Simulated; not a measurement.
# La2O6Mn2, LDA: a self-consistent calculation at fixed positions

Program: an electronic-structure code (development build), plane waves with its own PAW datasets. The cell matches entry 1521791 of the Crystallography Open Database, at 1.050 times its volume per atom.

## Input

Lengths are in Å, energies in eV and positions fractional. Keys for the starting density, mixing and convergence are left out.

```yaml
crystal:
  lattice:
    - [2.8103615, 1.62256076, 4.52658743]
    - [-2.8103615, 1.62256076, 4.52658743]
    - [0.0, -3.24512153, 4.52658743]
  atoms:
    - { symbol: La, position: [0.25, 0.25, 0.25] }
    - { symbol: La, position: [0.75, 0.75, 0.75] }
    - { symbol: O, position: [0.7052, 0.7948, 0.25] }
    - { symbol: O, position: [0.25, 0.7052, 0.7948] }
    - { symbol: O, position: [0.7948, 0.25, 0.7052] }
    - { symbol: O, position: [0.2948, 0.2052, 0.75] }
    - { symbol: O, position: [0.75, 0.2948, 0.2052] }
    - { symbol: O, position: [0.2052, 0.75, 0.2948] }
    - { symbol: Mn, position: [0.0, 0.0, 0.0] }
    - { symbol: Mn, position: [0.5, 0.5, 0.5] }
kpoints:
  mp_grid: { grid: [4, 4, 4], shift: [0.0, 0.0, 0.0] }
magnetization:
  spin_polarized: true
scf:
  occupations: { method: fermi_dirac, width: 0.0922 }
hamiltonian:
  pseudopotentials: { kind: paw }
  xc: lda
basis:
  ecutwfc: 420
```

## Result

- Free energy: -23177.4073 eV per cell, -2317.7407 eV per atom (its zero depends on the PAW datasets)
- Energy extrapolated to zero smearing: -23177.3801 eV per cell
- Valence electrons: 88
- k-points at the start of the run: 13
- Spin: collinear
- Total spin moment of the cell: about 7.3 μB

Electrons near each atom are the smooth valence density's integral over a sphere (radii in Å: La 1.40, O 0.95, Mn 1.40). The spheres may overlap, only waves up to 11 Å⁻¹ are summed, and the values aren't ionic charges. The spin moments are the program's own, from other spheres that don't overlap.

| Atom | Electrons | Spin moment, μB |
|---|---|---|
| La 1 | 8.09 | 0.01 |
| La 2 | 8.09 | 0.01 |
| O 3 | 5.64 | 0.06 |
| O 4 | 5.64 | 0.06 |
| O 5 | 5.64 | 0.06 |
| O 6 | 5.64 | 0.06 |
| O 7 | 5.64 | 0.06 |
| O 8 | 5.64 | 0.06 |
| Mn 9 | 15.16 | 3.01 |
| Mn 10 | 15.16 | 3.01 |

Long-wave Fourier components of the smooth valence density, as its integral over the cell times exp(-iG·r), in electrons:

| h k l | d, Å | Re | Im |
|---|---|---|---|
| 0 1 1 | 3.956 | 21.3 | 0.00 |
| 1 0 1 | 3.956 | 21.3 | 0.00 |
| 1 1 0 | 3.956 | 21.3 | 0.00 |
| 0 1 -1 | 2.810 | 17.6 | 0.00 |
| 1 0 -1 | 2.810 | 17.6 | 0.00 |
| 1 -1 0 | 2.810 | 17.6 | 0.00 |
| 1 1 2 | 2.785 | 18.8 | 0.00 |
| 1 2 1 | 2.785 | 18.8 | 0.00 |
| 2 1 1 | 2.785 | 18.8 | 0.00 |
| 0 1 2 | 2.388 | -8.14 | 0.00 |
| 0 2 1 | 2.388 | 8.14 | 0.00 |
| 1 0 2 | 2.388 | 8.14 | 0.00 |
| 1 2 0 | 2.388 | -8.14 | 0.00 |
| 2 0 1 | 2.388 | -8.14 | 0.00 |

This state isn't known to be the ground state.
